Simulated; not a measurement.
# Zn5Y, PBE: a self-consistent calculation at fixed positions

Program: an electronic-structure code (development build), plane waves with its own PAW datasets. The cell matches entry 1527720 of the Crystallography Open Database, at 0.975 times its volume per atom.

## Input

Lengths are in Å, energies in eV and positions fractional. Keys for the starting density, mixing and convergence are left out.

```yaml
crystal:
  lattice:
    - [2.570857, 4.452853, 0.0]
    - [-2.570857, 4.452853, 0.0]
    - [0.0, 0.0, 4.345417]
  atoms:
    - { symbol: Zn, position: [0.5, 0.5, 0.5] }
    - { symbol: Zn, position: [0.5, 0.0, 0.5] }
    - { symbol: Zn, position: [0.0, 0.5, 0.5] }
    - { symbol: Zn, position: [0.3333, 0.3334, 0.0] }
    - { symbol: Zn, position: [0.6666, 0.6667, 0.0] }
    - { symbol: "Y", position: [0.0, 0.0, 0.0] }
kpoints:
  mp_grid: { grid: [4, 4, 4], shift: [0.0, 0.0, 0.5] }
magnetization:
  spin_polarized: false
scf:
  occupations: { method: fermi_dirac }
  lower_state_search: "off"
hamiltonian:
  pseudopotentials: { kind: paw }
  xc: pbe
basis:
  ecutwfc: 420
```

## Result

- Free energy: -20445.4725 eV per cell, -3407.5788 eV per atom (its zero depends on the PAW datasets)
- Energy extrapolated to zero smearing: -20445.4351 eV per cell
- Valence electrons: 71
- k-points at the start of the run: 14
- Spin: not polarised

Electrons near each atom are the smooth valence density's integral over a sphere (radii in Å: Zn 1.40, Y 1.40). The spheres may overlap, only waves up to 11 Å⁻¹ are summed, and the values aren't ionic charges.

| Atom | Electrons |
|---|---|
| Zn 1 | 11.47 |
| Zn 2 | 11.47 |
| Zn 3 | 11.47 |
| Zn 4 | 11.46 |
| Zn 5 | 11.46 |
| Y 6 | 8.87 |

Long-wave Fourier components of the smooth valence density, as its integral over the cell times exp(-iG·r), in electrons:

| h k l | d, Å | Re | Im |
|---|---|---|---|
| 0 1 0 | 4.453 | -12.6 | 0.00 |
| 1 0 0 | 4.453 | -12.6 | 0.00 |
| 1 1 0 | 4.453 | -12.5 | 0.00 |
| 0 0 1 | 4.345 | -2.63 | 0.00 |
| 0 1 1 | 3.110 | 5.39 | 0.00 |
| 0 1 -1 | 3.110 | 5.39 | 0.00 |
| 1 0 1 | 3.110 | 5.39 | 0.00 |
| 1 0 -1 | 3.110 | 5.39 | 0.00 |
| 1 1 1 | 3.110 | 5.39 | 0.00 |
| 1 1 -1 | 3.110 | 5.39 | 0.00 |
| 1 -1 0 | 2.571 | 11.9 | 0.01 |
| 1 2 0 | 2.571 | 11.9 | 0.00 |
| 2 1 0 | 2.571 | 11.9 | 0.00 |
| 0 2 0 | 2.226 | 17.3 | 0.00 |

This state isn't known to be the ground state.
